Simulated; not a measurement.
# YbIn3, PBE +U: a self-consistent calculation at fixed positions

Program: an electronic-structure code (development build), plane waves with its own PAW datasets. The cell is strained, with displaced atoms. It was generated, and needn't be a real material.

## Input

Lengths are in Å, energies in eV and positions fractional. Keys for the starting density, mixing and convergence are left out.

```yaml
crystal:
  lattice:
    - [4.420739, -0.014025, -0.020234]
    - [-0.014025, 4.470217, 0.016355]
    - [-0.020234, 0.016355, 4.523987]
  atoms:
    - { symbol: Yb, position: [0.013092, 0.988722, 0.991878] }
    - { symbol: In, position: [0.984496, 0.497264, 0.514694] }
    - { symbol: In, position: [0.502285, 0.020784, 0.48918] }
    - { symbol: In, position: [0.55214, 0.534014, 0.967146] }
kpoints:
  mp_grid: { grid: [4, 4, 4], shift: [0.0, 0.0, 0.5] }
magnetization:
  spin_polarized: true
scf:
  occupations: { method: fermi_dirac }
hamiltonian:
  pseudopotentials: { kind: paw }
  xc: pbe
  hubbard:
    projectors: all-electron-ortho-atomic
    sites: [{ species: Yb, l: f, u: 3.83, j: 0.62 }]
basis:
  ecutwfc: 420
```

## Result

- Free energy: -30589.0602 eV per cell, -7647.2651 eV per atom (its zero depends on the PAW datasets)
- Energy extrapolated to zero smearing: -30589.0343 eV per cell
- Valence electrons: 63
- k-points at the start of the run: 32
- Spin: collinear, with every site's spin moment under 0.01 μB

Electrons near each atom are the smooth valence density's integral over a sphere (radii in Å: Yb 1.40, In 1.40). The spheres may overlap, only waves up to 11 Å⁻¹ are summed, and the values aren't ionic charges.

| Atom | Electrons |
|---|---|
| Yb 1 | 22.25 |
| In 2 | 11.59 |
| In 3 | 11.56 |
| In 4 | 11.61 |

Eigenvalues of the Hubbard occupation matrices (spin up; spin down):

- Yb 1 4f: 0.98 0.98 0.98 0.99 0.99 0.99 0.99; 0.98 0.98 0.98 0.99 0.99 0.99 0.99

Long-wave Fourier components of the smooth valence density, as the integral over the cell of the density times exp(-iG·r), in electrons:

| h k l | d, Å | Re | Im |
|---|---|---|---|
| 0 0 1 | 4.524 | 9.76 | 3.29 |
| 0 1 0 | 4.470 | 10.0 | 2.06 |
| 1 0 0 | 4.420 | 10.3 | 2.64 |
| 0 1 1 | 3.191 | 8.93 | 2.06 |
| 1 0 -1 | 3.176 | 10.1 | -0.36 |
| 0 1 -1 | 3.168 | 9.84 | 6.01 |
| 1 -1 0 | 3.153 | 8.88 | -5.03 |
| 1 0 1 | 3.147 | 9.04 | 0.84 |
| 1 1 0 | 3.133 | 8.02 | -3.99 |
| 1 -1 -1 | 2.601 | 33.9 | -3.65 |
| 1 1 -1 | 2.577 | 32.3 | -5.38 |
| 1 1 1 | 2.574 | 33.9 | -1.90 |
| 1 -1 1 | 2.573 | 34.1 | 0.20 |
| 0 0 2 | 2.262 | 29.5 | 3.35 |

This state isn't known to be the ground state.
